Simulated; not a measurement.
# NaSn2As2, a composed functional: a self-consistent calculation at fixed positions

Program: an electronic-structure code (development build), plane waves with its own PAW datasets. The cell is a known structure type with other elements put in, at an estimated volume, with no exact symmetry. It was generated, and needn't be a real material.

## Input

Lengths are in Å, energies in eV and positions fractional. Keys for the starting density, mixing and convergence are left out.

```yaml
crystal:
  lattice:
    - [4.03239409, 0.16974446, -0.08842302]
    - [-1.86919359, 3.48839836, 0.04275412]
    - [-2.17012524, 1.10235035, 9.02780483]
  atoms:
    - { symbol: Na, position: [0.960267, 0.965169, 0.969186] }
    - { symbol: Sn, position: [0.254901, 0.803199, 0.600577] }
    - { symbol: Sn, position: [0.841628, 0.273268, 0.376571] }
    - { symbol: As, position: [0.368447, 0.668724, 0.22199] }
    - { symbol: As, position: [0.623473, 0.388931, 0.773828] }
kpoints:
  mp_grid: { grid: [5, 5, 2], shift: [0.0, 0.5, 0.0] }
magnetization:
  spin_polarized: false
scf:
  occupations: { method: fermi_dirac, width: 0.0201 }
  lower_state_search: "off"
hamiltonian:
  pseudopotentials: { kind: paw }
  xc: { exchange: { rpw86: 0.67, slater: 0.33 }, correlation: vwn5 }
basis:
  ecutwfc: 420
```

## Result

- Free energy: -23342.3334 eV per cell, -4668.4667 eV per atom (its zero depends on the PAW datasets)
- Energy extrapolated to zero smearing: -23342.3324 eV per cell
- Valence electrons: 67
- k-points at the start of the run: 26
- Spin: not polarised

Electrons near each atom are the smooth valence density's integral over a sphere (radii in Å: Na 1.40, Sn 1.40, As 1.40). The spheres may overlap, only waves up to 11 Å⁻¹ are summed, and the values aren't ionic charges.

| Atom | Electrons |
|---|---|
| Na 1 | 8.30 |
| Sn 2 | 12.25 |
| Sn 3 | 12.30 |
| As 4 | 14.05 |
| As 5 | 14.04 |

Long-wave Fourier components of the smooth valence density, as the integral over the cell of the density times exp(-iG·r), in electrons:

| h k l | d, Å | Re | Im |
|---|---|---|---|
| 0 0 1 | 8.977 | -6.73 | 0.29 |
| 0 0 2 | 4.489 | -13.0 | 2.76 |
| 1 0 0 | 3.581 | -3.97 | -0.14 |
| 1 0 -1 | 3.542 | 6.06 | 6.13 |
| 0 1 0 | 3.532 | -5.44 | 3.68 |
| 0 1 1 | 3.447 | 7.84 | 2.59 |
| 1 -1 -1 | 3.372 | -5.93 | -6.46 |
| 1 -1 0 | 3.251 | -11.7 | 0.71 |
| 0 1 -1 | 3.147 | -1.68 | 0.68 |
| 1 0 1 | 3.146 | -4.17 | 0.63 |
| 1 -1 -2 | 3.070 | 5.20 | -3.82 |
| 1 0 -2 | 3.068 | 39.8 | -8.07 |
| 0 0 3 | 2.993 | 4.20 | 5.02 |
| 0 1 2 | 2.975 | 38.4 | -0.42 |

This state isn't known to be the ground state.
